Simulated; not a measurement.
# Mg2Ge2O6, PBE: a self-consistent calculation at fixed positions

Program: an electronic-structure code (development build), plane waves with its own PAW datasets. The cell is disordered. It was generated, and needn't be a real material.

## Input

Lengths are in Å, energies in eV and positions fractional. Keys for the starting density, mixing and convergence are left out.

```yaml
crystal:
  lattice:
    - [4.474421, -0.089194, 0.648832]
    - [0.312239, 5.350597, -0.133259]
    - [-0.033868, -0.433429, 4.526452]
  atoms:
    - { symbol: Mg, position: [0.866405, 0.78807, 0.683791] }
    - { symbol: Mg, position: [0.620441, 0.075856, 0.203137] }
    - { symbol: Ge, position: [0.094286, 0.162558, 0.406603] }
    - { symbol: Ge, position: [0.664607, 0.343339, 0.757855] }
    - { symbol: O, position: [0.501038, 0.697234, 0.362704] }
    - { symbol: O, position: [0.370246, 0.759625, 0.980174] }
    - { symbol: O, position: [0.213178, 0.48257, 0.820127] }
    - { symbol: O, position: [0.799849, 0.473524, 0.198597] }
    - { symbol: O, position: [0.006193, 0.750805, 0.180878] }
    - { symbol: O, position: [0.379798, 0.002022, 0.682079] }
kpoints:
  mp_grid: { grid: [4, 4, 4], shift: [0.0, 0.5, 0.0] }
magnetization:
  spin_polarized: false
scf:
  occupations: { method: fermi_dirac }
  lower_state_search: "off"
hamiltonian:
  pseudopotentials: { kind: paw }
  xc: pbe
basis:
  ecutwfc: 420
```

## Result

- Free energy: -15823.8122 eV per cell, -1582.3812 eV per atom (its zero depends on the PAW datasets)
- Energy extrapolated to zero smearing: -15823.7264 eV per cell
- Valence electrons: 84
- k-points at the start of the run: 32
- Spin: not polarised

Electrons near each atom are the smooth valence density's integral over a sphere (radii in Å: Mg 1.40, Ge 1.40, O 0.95). The spheres may overlap, only waves up to 11 Å⁻¹ are summed, and the values aren't ionic charges.

| Atom | Electrons |
|---|---|
| Mg 1 | 9.01 |
| Mg 2 | 9.36 |
| Ge 3 | 12.99 |
| Ge 4 | 12.98 |
| O 5 | 5.38 |
| O 6 | 5.39 |
| O 7 | 5.46 |
| O 8 | 5.45 |
| O 9 | 5.46 |
| O 10 | 5.51 |

Long-wave Fourier components of the smooth valence density, as the integral over the cell of the density times exp(-iG·r), in electrons:

| h k l | d, Å | Re | Im |
|---|---|---|---|
| 0 1 0 | 5.315 | 2.58 | -1.65 |
| 1 0 0 | 4.473 | -1.41 | 7.46 |
| 0 0 1 | 4.468 | -4.35 | 1.25 |
| 0 1 -1 | 3.655 | -8.58 | 14.4 |
| 1 1 0 | 3.513 | 2.26 | -4.22 |
| 1 0 1 | 3.414 | -7.34 | -3.05 |
| 1 -1 0 | 3.338 | -3.95 | -6.24 |
| 0 1 1 | 3.225 | -6.89 | -1.73 |
| 1 0 -1 | 2.957 | -5.60 | 5.94 |
| 1 -1 1 | 2.950 | -5.87 | -1.44 |
| 1 1 1 | 2.801 | -3.17 | 13.8 |
| 1 1 -1 | 2.724 | 11.0 | 6.18 |
| 0 2 0 | 2.658 | -8.89 | -2.01 |
| 1 -1 -1 | 2.464 | -23.0 | -2.30 |

This state isn't known to be the ground state.
